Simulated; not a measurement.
# Li2Ti2Ni2O8, PBE +U: a self-consistent calculation at fixed positions

Program: an electronic-structure code (development build), plane waves with its own PAW datasets. The cell is a known structure type with other elements put in, at an estimated volume. It was generated, and needn't be a real material.

## Input

Lengths are in Å, energies in eV and positions fractional. Keys for the starting density, mixing and convergence are left out.

```yaml
crystal:
  lattice:
    - [0.0, 5.81141323, 0.0]
    - [5.66435258, 0.0, 0.0]
    - [2.83217579, 2.90570661, -4.38081917]
  atoms:
    - { symbol: Li, position: [0.0, 0.0, 0.5] }
    - { symbol: Li, position: [0.0, 0.5, 0.5] }
    - { symbol: Ti, position: [0.0, 0.0, 0.0] }
    - { symbol: Ti, position: [0.5, 0.0, 0.0] }
    - { symbol: Ni, position: [0.636, 0.386, 0.228] }
    - { symbol: Ni, position: [0.364, 0.614, 0.772] }
    - { symbol: O, position: [0.2912, 0.2748, 0.4504] }
    - { symbol: O, position: [0.7584, 0.2748, 0.4504] }
    - { symbol: O, position: [0.7088, 0.7252, 0.5496] }
    - { symbol: O, position: [0.2416, 0.7252, 0.5496] }
    - { symbol: O, position: [0.2493, 0.2345, 0.0014] }
    - { symbol: O, position: [0.2493, 0.7641, 0.0014] }
    - { symbol: O, position: [0.7507, 0.2359, 0.9986] }
    - { symbol: O, position: [0.7507, 0.7655, 0.9986] }
kpoints:
  mp_grid: { grid: [4, 4, 4], shift: [0.0, 0.0, 0.5] }
magnetization:
  spin_polarized: true
scf:
  occupations: { method: fermi_dirac }
hamiltonian:
  pseudopotentials: { kind: paw }
  xc: pbe
  hubbard:
    projectors: all-electron-ortho-atomic
    sites:
      - { species: Ni, l: d, u_eff: 6.85 }
      - { species: Ti, l: d, u_eff: 1.04 }
      - { species: O, l: p, u_eff: 6.54 }
total_charge: -2
basis:
  ecutwfc: 420
```

## Result

- Free energy: -21586.7587 eV per cell, -1541.9113 eV per atom (its zero depends on the PAW datasets)
- Energy extrapolated to zero smearing: -21586.7396 eV per cell
- Valence electrons: 116
- k-points at the start of the run: 32 (the crystal's symmetry wasn't imposed)
- Spin: collinear
- Total spin moment of the cell: about 4.1 μB

Electrons near each atom are the smooth valence density's integral over a sphere (radii in Å: Li 1.40, Ti 1.40, Ni 1.38, O 0.95). The spheres may overlap, only waves up to 11 Å⁻¹ are summed, and the values aren't ionic charges. The spin moments are the program's own, from other spheres that don't overlap.

| Atom | Electrons | Spin moment, μB |
|---|---|---|
| Li 1 | 3.37 | 0.01 |
| Li 2 | 3.38 | 0.00 |
| Ti 3 | 11.37 | -0.13 |
| Ti 4 | 11.37 | -0.13 |
| Ni 5 | 19.72 | 1.58 |
| Ni 6 | 19.72 | 1.58 |
| O 7 | 5.87 | 0.10 |
| O 8 | 5.87 | 0.10 |
| O 9 | 5.87 | 0.10 |
| O 10 | 5.87 | 0.10 |
| O 11 | 5.91 | 0.03 |
| O 12 | 5.91 | 0.05 |
| O 13 | 5.91 | 0.05 |
| O 14 | 5.91 | 0.03 |

Long-wave Fourier components of the smooth valence density, as its integral over the cell times exp(-iG·r), in electrons:

| h k l | d, Å | Re | Im |
|---|---|---|---|
| 1 0 0 | 4.843 | -18.1 | 0.00 |
| 1 0 1 | 4.843 | 18.1 | 0.00 |
| 0 1 0 | 4.757 | -6.56 | 0.00 |
| 0 1 1 | 4.757 | -6.48 | 0.00 |
| 0 0 1 | 4.381 | 18.0 | 0.00 |
| 1 -1 0 | 4.056 | 0.05 | 0.00 |
| 1 1 1 | 4.056 | -0.05 | 0.00 |
| 1 1 0 | 2.976 | 26.9 | 0.00 |
| 1 -1 1 | 2.976 | -26.9 | 0.00 |
| 1 -1 -1 | 2.976 | 26.9 | 0.00 |
| 1 1 2 | 2.976 | -26.9 | 0.00 |
| 2 0 1 | 2.906 | -16.5 | 0.00 |
| 0 2 1 | 2.832 | 36.3 | 0.00 |
| 1 0 -1 | 2.610 | -22.6 | 0.00 |

This state isn't known to be the ground state.
